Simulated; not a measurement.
# CePt2, PBE +U with spin-orbit coupling: a self-consistent calculation at fixed positions

Program: an electronic-structure code (development build), plane waves with its own PAW datasets. The cell is a known structure type with other elements put in, at an estimated volume. It was generated, and needn't be a real material.

## Input

Lengths are in Å, energies in eV and positions fractional. Keys for the starting density, mixing and convergence are left out.

```yaml
crystal:
  lattice:
    - [0.0, 3.13969, 3.13969]
    - [3.13969, 0.0, 3.13969]
    - [3.13969, 3.13969, 0.0]
  atoms:
    - { symbol: Ce, position: [0.0, 0.0, 0.0] }
    - { symbol: Pt, position: [0.25, 0.25, 0.25] }
    - { symbol: Pt, position: [0.75, 0.75, 0.75] }
kpoints:
  mp_grid: { grid: [5, 5, 5], shift: [0.0, 0.0, 0.0] }
magnetization:
  noncollinear: true
  spin_orbit: true
scf:
  occupations: { method: fermi_dirac, width: 0.0205 }
hamiltonian:
  pseudopotentials: { kind: paw_fr }
  xc: pbe
  hubbard:
    projectors: all-electron-ortho-atomic
    sites: [{ species: Ce, l: f, u_eff: 2.38 }]
basis:
  ecutwfc: 420
```

## Result

- Free energy: -31696.5611 eV per cell, -10565.5204 eV per atom (its zero depends on the PAW datasets)
- Energy extrapolated to zero smearing: -31696.5596 eV per cell
- Valence electrons: 48
- k-points at the start of the run: 10
- Spin: spinor wavefunctions, with every site's spin moment under 0.01 μB

Electrons near each atom are the smooth valence density's integral over a sphere (radii in Å: Ce 1.40, Pt 1.40). The spheres may overlap, only waves up to 11 Å⁻¹ are summed, and the values aren't ionic charges.

| Atom | Electrons |
|---|---|
| Ce 1 | 9.78 |
| Pt 2 | 17.14 |
| Pt 3 | 17.14 |

Eigenvalues of the Hubbard occupation matrices (spin and orbital together):

- Ce 1 4f: 0.04 0.04 0.04 0.04 0.04 0.04 0.05 0.05 0.09 0.09 0.09 0.09 0.14 0.14

Long-wave Fourier components of the smooth valence density, as its integral over the cell times exp(-iG·r), in electrons:

| h k l | d, Å | Re | Im |
|---|---|---|---|
| 0 0 1 | 3.625 | 6.00 | 0.00 |
| 0 1 0 | 3.625 | 6.00 | 0.00 |
| 1 0 0 | 3.625 | 6.00 | 0.00 |
| 1 1 1 | 3.625 | 6.00 | 0.00 |
| 0 1 1 | 3.140 | -17.7 | 0.00 |
| 1 0 1 | 3.140 | -17.7 | 0.00 |
| 1 1 0 | 3.140 | -17.7 | 0.00 |
| 1 2 1 | 2.220 | 17.3 | 0.00 |
| 2 1 1 | 2.220 | 17.3 | 0.00 |
| 0 1 -1 | 2.220 | 17.3 | 0.00 |
| 1 0 -1 | 2.220 | 17.3 | 0.00 |
| 1 1 2 | 2.220 | 17.3 | 0.00 |
| 1 -1 0 | 2.220 | 17.3 | 0.00 |
| 0 1 2 | 1.893 | 0.97 | 0.00 |

This state isn't known to be the ground state. An open f shell has many self-consistent states, and a run often ends in a higher one.
